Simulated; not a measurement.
# Sb3TePd2, LDA: a self-consistent calculation at fixed positions

Program: an electronic-structure code (development build), plane waves with its own PAW datasets. The cell is a slab in vacuum. It was generated, and needn't be a real material.

## Input

Lengths are in Å, energies in eV and positions fractional. Keys for the starting density, mixing and convergence are left out.

```yaml
crystal:
  lattice:
    - [5.738645, 0.0, 0.0]
    - [-0.052413, -4.604547, 0.0]
    - [0.0, 0.0, 16.04834]
  atoms:
    - { symbol: Sb, position: [0.078288, 0.503659, 0.253309] }
    - { symbol: Sb, position: [0.324784, 0.576391, 0.098681] }
    - { symbol: Sb, position: [0.862978, 0.502464, 0.099076] }
    - { symbol: Te, position: [0.564133, 0.065031, 0.243746] }
    - { symbol: Pd, position: [0.12207, 0.969729, 0.162591] }
    - { symbol: Pd, position: [0.587336, 0.033634, 0.062689] }
kpoints:
  mp_grid: { grid: [3, 4, 1], shift: [0.5, 0.5, 0.0] }
magnetization:
  spin_polarized: false
scf:
  occupations: { method: cold, width: 0.0224 }
  lower_state_search: "off"
hamiltonian:
  pseudopotentials: { kind: paw }
  xc: lda
basis:
  ecutwfc: 420
```

## Result

- Free energy: -39520.8254 eV per cell, -6586.8042 eV per atom (its zero depends on the PAW datasets)
- Energy extrapolated to zero smearing: -39520.8251 eV per cell
- Valence electrons: 97
- k-points at the start of the run: 6
- Spin: not polarised

Electrons near each atom are the smooth valence density's integral over a sphere (radii in Å: Sb 1.40, Te 1.40, Pd 1.40). The spheres may overlap, only waves up to 11 Å⁻¹ are summed, and the values aren't ionic charges.

| Atom | Electrons |
|---|---|
| Sb 1 | 13.09 |
| Sb 2 | 13.34 |
| Sb 3 | 13.21 |
| Te 4 | 13.98 |
| Pd 5 | 17.48 |
| Pd 6 | 17.21 |

Long-wave Fourier components of the smooth valence density, as its integral over the cell times exp(-iG·r), in electrons:

| h k l | d, Å | Re | Im |
|---|---|---|---|
| 0 0 1 | 16.048 | 49.7 | -69.2 |
| 0 0 2 | 8.024 | -15.3 | -53.4 |
| 1 0 0 | 5.738 | -0.94 | -5.05 |
| 1 0 1 | 5.403 | -12.7 | -3.76 |
| 1 0 -1 | 5.403 | 2.57 | 5.39 |
| 0 0 3 | 5.349 | -17.5 | -13.8 |
| 1 0 2 | 4.668 | -16.4 | 8.77 |
| 1 0 -2 | 4.668 | -7.33 | 11.6 |
| 0 1 0 | 4.604 | 6.97 | 0.60 |
| 0 1 1 | 4.426 | 3.66 | -2.17 |
| 0 1 -1 | 4.426 | 4.07 | 7.82 |
| 0 0 4 | 4.012 | -3.18 | -15.0 |
| 0 1 2 | 3.994 | 1.82 | -1.18 |
| 0 1 -2 | 3.994 | -7.68 | 6.58 |

This state isn't known to be the ground state.
